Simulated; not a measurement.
# La4AuO7, r2SCAN: a self-consistent calculation at fixed positions

Program: an electronic-structure code (development build), plane waves with its own PAW datasets. The cell is a known structure type with other elements put in, then strained and with its atoms displaced. It was generated, and needn't be a real material.

## Input

Lengths are in Å, energies in eV and positions fractional. Keys for the starting density, mixing and convergence are left out.

```yaml
crystal:
  lattice:
    - [-0.141448, 4.063246, -0.024863]
    - [6.88304, -2.268219, -0.223368]
    - [-0.073725, 2.08245, -6.970174]
  atoms:
    - { symbol: La, position: [0.730075, 0.338822, 0.852061] }
    - { symbol: La, position: [0.26344, 0.662683, 0.151199] }
    - { symbol: La, position: [0.571949, 0.768888, 0.618902] }
    - { symbol: La, position: [0.425063, 0.222094, 0.389337] }
    - { symbol: Au, position: [0.004739, 0.003589, 0.004065] }
    - { symbol: O, position: [0.499102, 0.002002, 0.005392] }
    - { symbol: O, position: [0.368841, 0.424628, 0.683761] }
    - { symbol: O, position: [0.633174, 0.572292, 0.311801] }
    - { symbol: O, position: [0.088606, 0.2925, 0.111434] }
    - { symbol: O, position: [0.907862, 0.710002, 0.886828] }
    - { symbol: O, position: [0.803483, 0.151494, 0.556983] }
    - { symbol: O, position: [0.200213, 0.859391, 0.446768] }
kpoints:
  mp_grid: { grid: [5, 3, 3], shift: [0.5, 0.0, 0.5] }
magnetization:
  spin_polarized: false
scf:
  occupations: { method: cold, width: 0.1439 }
  lower_state_search: "off"
hamiltonian:
  pseudopotentials: { kind: paw }
  xc: r2scan
basis:
  ecutwfc: 500
```

## Result

- Free energy: -42220.3639 eV per cell, -3518.3637 eV per atom (its zero depends on the PAW datasets)
- Energy extrapolated to zero smearing: -42220.3583 eV per cell
- Valence electrons: 105
- k-points at the start of the run: 23
- Spin: not polarised

Electrons near each atom are the smooth valence density's integral over a sphere (radii in Å: La 1.40, Au 1.40, O 0.95). The spheres may overlap, only waves up to 11 Å⁻¹ are summed, and the values aren't ionic charges.

| Atom | Electrons |
|---|---|
| La 1 | 8.23 |
| La 2 | 8.23 |
| La 3 | 8.18 |
| La 4 | 8.21 |
| Au 5 | 18.12 |
| O 6 | 5.75 |
| O 7 | 5.72 |
| O 8 | 5.71 |
| O 9 | 5.64 |
| O 10 | 5.63 |
| O 11 | 5.69 |
| O 12 | 5.69 |

Long-wave Fourier components of the smooth valence density, as its integral over the cell times exp(-iG·r), in electrons:

| h k l | d, Å | Re | Im |
|---|---|---|---|
| 0 0 1 | 6.953 | 13.3 | -0.29 |
| 0 1 0 | 6.800 | 9.96 | -0.68 |
| 0 1 1 | 4.949 | 11.6 | -0.72 |
| 0 1 -1 | 4.779 | 9.10 | 0.65 |
| 1 -1 1 | 3.816 | 3.36 | 0.32 |
| 1 -1 0 | 3.806 | 10.4 | -0.73 |
| 1 0 1 | 3.702 | 9.54 | -0.49 |
| 1 0 0 | 3.655 | 2.57 | -0.43 |
| 0 0 2 | 3.477 | 18.4 | -1.34 |
| 0 2 0 | 3.400 | -1.21 | -0.76 |
| 0 1 2 | 3.140 | 27.1 | -1.58 |
| 0 2 1 | 3.097 | 5.80 | -1.51 |
| 1 -2 0 | 3.064 | -4.58 | -0.66 |
| 0 1 -2 | 3.053 | 29.2 | -0.56 |

This state isn't known to be the ground state.
